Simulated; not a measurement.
# Cl2Co6Li2, r2SCAN: a self-consistent calculation at fixed positions

Program: an electronic-structure code (development build), plane waves with its own PAW datasets. The cell is a known structure type with other elements put in, at an estimated volume. It was generated, and needn't be a real material.

## Input

Lengths are in Å, energies in eV and positions fractional. Keys for the starting density, mixing and convergence are left out.

```yaml
crystal:
  lattice:
    - [2.66436908, 4.61481936, 0.0]
    - [-2.66436908, 4.61481936, 0.0]
    - [0.0, 0.0, 5.03042947]
  atoms:
    - { symbol: Cl, position: [0.3333, 0.3334, 0.25] }
    - { symbol: Cl, position: [0.6666, 0.6667, 0.75] }
    - { symbol: Co, position: [0.33, 0.67, 0.0] }
    - { symbol: Co, position: [0.33, 0.0, 0.5] }
    - { symbol: Co, position: [0.0, 0.33, 0.0] }
    - { symbol: Co, position: [0.67, 0.33, 0.5] }
    - { symbol: Co, position: [0.67, 0.0, 0.0] }
    - { symbol: Co, position: [0.0, 0.67, 0.5] }
    - { symbol: Li, position: [0.0, 0.0, 0.25] }
    - { symbol: Li, position: [0.0, 0.0, 0.75] }
kpoints:
  mp_grid: { grid: [4, 4, 4], shift: [0.0, 0.0, 0.0] }
magnetization:
  spin_polarized: false
scf:
  occupations: { method: tetrahedron }
  lower_state_search: "off"
hamiltonian:
  pseudopotentials: { kind: paw }
  xc: r2scan
basis:
  ecutwfc: 500
```

## Result

- Free energy: -33354.5651 eV per cell, -3335.4565 eV per atom (its zero depends on the PAW datasets)
- Valence electrons: 122
- k-points at the start of the run: 24
- Spin: not polarised

Electrons near each atom are the smooth valence density's integral over a sphere (radii in Å: Cl 1.28, Co 1.39, Li 1.40). The spheres may overlap, only waves up to 11 Å⁻¹ are summed, and the values aren't ionic charges.

| Atom | Electrons |
|---|---|
| Cl 1 | 6.79 |
| Cl 2 | 6.79 |
| Co 3 | 16.79 |
| Co 4 | 16.79 |
| Co 5 | 16.79 |
| Co 6 | 16.79 |
| Co 7 | 16.79 |
| Co 8 | 16.79 |
| Li 9 | 4.41 |
| Li 10 | 4.41 |

Long-wave Fourier components of the smooth valence density, as its integral over the cell times exp(-iG·r), in electrons:

| h k l | d, Å | Re | Im |
|---|---|---|---|
| 0 1 0 | 4.615 | 0.93 | 0.00 |
| 1 0 0 | 4.615 | 0.93 | 0.00 |
| 1 1 0 | 4.615 | 0.94 | 0.00 |
| 0 1 1 | 3.401 | -6.71 | 0.00 |
| 0 1 -1 | 3.401 | 6.71 | 0.00 |
| 1 0 1 | 3.401 | -6.71 | 0.00 |
| 1 0 -1 | 3.401 | 6.71 | 0.00 |
| 1 1 1 | 3.401 | 6.71 | 0.00 |
| 1 1 -1 | 3.401 | -6.71 | 0.00 |
| 1 -1 0 | 2.664 | -26.2 | 0.00 |
| 1 2 0 | 2.664 | -26.2 | 0.00 |
| 2 1 0 | 2.664 | -26.2 | 0.00 |
| 0 0 2 | 2.515 | 60.1 | 0.00 |
| 1 -1 1 | 2.354 | 0.00 | 56.7 |

This state isn't known to be the ground state.
